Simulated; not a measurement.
# RuHf, a composed functional: a self-consistent calculation at fixed positions

Program: an electronic-structure code (development build), plane waves with its own PAW datasets. The cell matches entry 1523508 of the Crystallography Open Database, at 0.978 times its volume per atom.

## Input

Lengths are in Å, energies in eV and positions fractional. Keys for the starting density, mixing and convergence are left out.

```yaml
crystal:
  lattice:
    - [3.20131239, 0.0, 0.0]
    - [0.0, 3.20131239, 0.0]
    - [0.0, 0.0, 3.20131239]
  atoms:
    - { symbol: Ru, position: [0.5, 0.5, 0.5], spin: 2.0 }
    - { symbol: Hf, position: [0.0, 0.0, 0.0] }
kpoints:
  mp_grid: { grid: [3, 3, 3], shift: [0, 0, 0] }
magnetization:
  spin_polarized: true
scf:
  occupations: { method: fermi_dirac }
hamiltonian:
  pseudopotentials: { kind: paw }
  xc:
    exchange: pbe
    correlation: pbe
    exx: { coeff: 0.299, omega: 0.338 }
basis:
  ecutwfc: 420
```

## Result

The hybrid ran on the mesh above. Its free energy and density were then corrected to a 6×6×6 mesh, by adding the change that a PBE run showed between the two meshes.

- Free energy: -21604.4462 eV per cell, -10802.2231 eV per atom (its zero depends on the PAW datasets)
- Valence electrons: 42
- k-points at the start of the run: 4
- Spin: collinear, with every site's spin moment under 0.01 μB

Electrons near each atom are the smooth valence density's integral over a sphere (radii in Å: Ru 1.40, Hf 1.40). The spheres may overlap, only waves up to 11 Å⁻¹ are summed, and the values aren't ionic charges.

| Atom | Electrons |
|---|---|
| Ru 1 | 15.39 |
| Hf 2 | 24.16 |

Long-wave Fourier components of the smooth valence density, as its integral over the cell times exp(-iG·r), in electrons:

| h k l | d, Å | Re | Im |
|---|---|---|---|
| 0 0 1 | 3.201 | 7.84 | 0.00 |
| 0 1 0 | 3.201 | 7.84 | 0.00 |
| 1 0 0 | 3.201 | 7.84 | 0.00 |
| 0 1 1 | 2.264 | 20.8 | 0.00 |
| 0 1 -1 | 2.264 | 20.8 | 0.00 |
| 1 0 1 | 2.264 | 20.8 | 0.00 |
| 1 0 -1 | 2.264 | 20.8 | 0.00 |
| 1 1 0 | 2.264 | 20.8 | 0.00 |
| 1 -1 0 | 2.264 | 20.8 | 0.00 |
| 1 1 1 | 1.848 | 6.08 | 0.00 |
| 1 1 -1 | 1.848 | 6.08 | 0.00 |
| 1 -1 1 | 1.848 | 6.08 | 0.00 |
| 1 -1 -1 | 1.848 | 6.08 | 0.00 |
| 0 0 2 | 1.601 | 12.4 | 0.00 |

This state isn't known to be the ground state.
